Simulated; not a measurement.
# Nb, PBE: a self-consistent calculation at fixed positions

Program: an electronic-structure code (development build), plane waves with its own PAW datasets. The system is an isolated atom, molecule or cluster in a periodic box.

## Input

Lengths are in Å, energies in eV and positions fractional. Keys for the starting density, mixing and convergence are left out.

```yaml
crystal:
  lattice:
    - [10.022638, 0.0, 0.0]
    - [0.0, 10.196621, 0.0]
    - [0.0, 0.0, 10.242062]
  atoms:
    - { symbol: Nb, position: [0.421439, 0.739882, 0.541333] }
kpoints:
  mp_grid: { grid: [1, 1, 1], shift: [0.0, 0.0, 0.0] }
magnetization:
  spin_polarized: false
scf:
  occupations: { method: fermi_dirac }
  lower_state_search: "off"
hamiltonian:
  pseudopotentials: { kind: paw }
  xc: pbe
basis:
  ecutwfc: 420
```

## Result

- Free energy: -4543.3063 eV per cell, -4543.3063 eV per atom (its zero depends on the PAW datasets)
- Energy extrapolated to zero smearing: -4542.9558 eV per cell
- Valence electrons: 13
- k-points at the start of the run: 1
- Spin: not polarised

Electrons near each atom are the smooth valence density's integral over a sphere (radii in Å: Nb 1.40). The spheres may overlap, only waves up to 11 Å⁻¹ are summed, and the values aren't ionic charges.

| Atom | Electrons |
|---|---|
| Nb 1 | 10.81 |

Long-wave Fourier components of the smooth valence density, as its integral over the cell times exp(-iG·r), in electrons:

| h k l | d, Å | Re | Im |
|---|---|---|---|
| 0 0 1 | 10.242 | -11.7 | 3.09 |
| 0 1 0 | 10.197 | -0.77 | 12.0 |
| 1 0 0 | 10.023 | -10.6 | -5.69 |
| 0 1 1 | 7.226 | -2.19 | -11.0 |
| 0 1 -1 | 7.226 | 3.57 | -10.7 |
| 1 0 1 | 7.163 | 10.9 | 2.60 |
| 1 0 -1 | 7.163 | 8.17 | 7.67 |
| 1 1 0 | 7.148 | 5.92 | -9.51 |
| 1 -1 0 | 7.148 | -4.67 | 10.2 |
| 1 1 1 | 5.862 | -3.08 | 10.0 |
| 1 1 -1 | 5.862 | -7.65 | 7.19 |
| 1 -1 1 | 5.862 | 1.78 | -10.3 |
| 1 -1 -1 | 5.862 | 6.68 | -8.10 |
| 0 0 2 | 5.121 | 8.61 | -4.92 |

This state isn't known to be the ground state.
